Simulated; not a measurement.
# V2Cl2O2, r2SCAN with spin-orbit coupling: a self-consistent calculation at fixed positions

Program: an electronic-structure code (development build), plane waves with its own PAW datasets. The cell is strained, with displaced atoms. It was generated, and needn't be a real material.

## Input

Lengths are in Å, energies in eV and positions fractional. Keys for the starting density, mixing and convergence are left out.

```yaml
crystal:
  lattice:
    - [3.690713, 0.155583, -0.015225]
    - [0.135827, 3.380344, 0.066955]
    - [-0.03186, 0.160489, 7.784699]
  atoms:
    - { symbol: V, position: [0.027246, 0.508982, 0.114657], spin: 2, spin_axis: [0.9991, 0.04212, -0.00412] }
    - { symbol: V, position: [0.472912, 0.998602, 0.889088], spin: 2, spin_axis: [0.9991, 0.04212, -0.00412] }
    - { symbol: Cl, position: [0.964648, 0.012084, 0.324371] }
    - { symbol: Cl, position: [0.523299, 0.462357, 0.678569] }
    - { symbol: O, position: [0.976816, 0.963102, 0.958666] }
    - { symbol: O, position: [0.49315, 0.495585, 0.051613] }
kpoints:
  mp_grid: { grid: [5, 5, 3], shift: [0.5, 0.5, 0.0] }
magnetization:
  noncollinear: true
  spin_orbit: true
scf:
  occupations: { method: fermi_dirac }
hamiltonian:
  pseudopotentials: { kind: paw_fr }
  xc: r2scan
basis:
  ecutwfc: 500
```

## Result

- Free energy: -9143.3006 eV per cell, -1523.8834 eV per atom (its zero depends on the PAW datasets)
- Energy extrapolated to zero smearing: -9143.2783 eV per cell
- Valence electrons: 52
- k-points at the start of the run: 75
- Spin: spinor wavefunctions
- Total spin moment of the cell: about (4.0, 0.2, 0.0) μB

Electrons near each atom are the smooth valence density's integral over a sphere (radii in Å: V 1.40, Cl 1.28, O 0.95). The spheres may overlap, only waves up to 11 Å⁻¹ are summed, and the values aren't ionic charges. The spin moments are the program's own, under a smooth weight round each atom that overlaps its neighbours', so an atom can show some of a neighbour's spin and they needn't add up to the total.

| Atom | Electrons | Spin moment (x, y, z), μB |
|---|---|---|
| V 1 | 12.96 | 1.64, 0.07, -0.01 |
| V 2 | 12.70 | 1.77, 0.07, -0.01 |
| Cl 3 | 6.30 | 0.04, 0.00, 0.00 |
| Cl 4 | 6.31 | 0.05, 0.00, 0.00 |
| O 5 | 5.85 | 0.34, 0.01, 0.00 |
| O 6 | 5.85 | 0.32, 0.01, 0.00 |

Long-wave Fourier components of the smooth valence density, as its integral over the cell times exp(-iG·r), in electrons:

| h k l | d, Å | Re | Im |
|---|---|---|---|
| 0 0 1 | 7.780 | 23.5 | -0.51 |
| 0 0 2 | 3.890 | 5.72 | -0.50 |
| 1 0 0 | 3.681 | -0.12 | -1.05 |
| 0 1 0 | 3.369 | 0.00 | 0.27 |
| 1 0 -1 | 3.341 | -0.12 | 13.3 |
| 1 0 1 | 3.314 | -0.16 | -18.0 |
| 0 1 1 | 3.139 | 0.54 | 8.84 |
| 0 1 -1 | 3.047 | -0.49 | -5.20 |
| 1 0 -2 | 2.688 | 0.64 | 5.14 |
| 1 0 2 | 2.660 | -0.58 | -6.54 |
| 0 1 2 | 2.600 | 0.08 | 24.7 |
| 1 1 0 | 2.594 | -1.18 | 2.85 |
| 0 0 3 | 2.593 | 2.73 | -0.35 |
| 0 1 -2 | 2.497 | 1.04 | -21.1 |

This state isn't known to be the ground state.
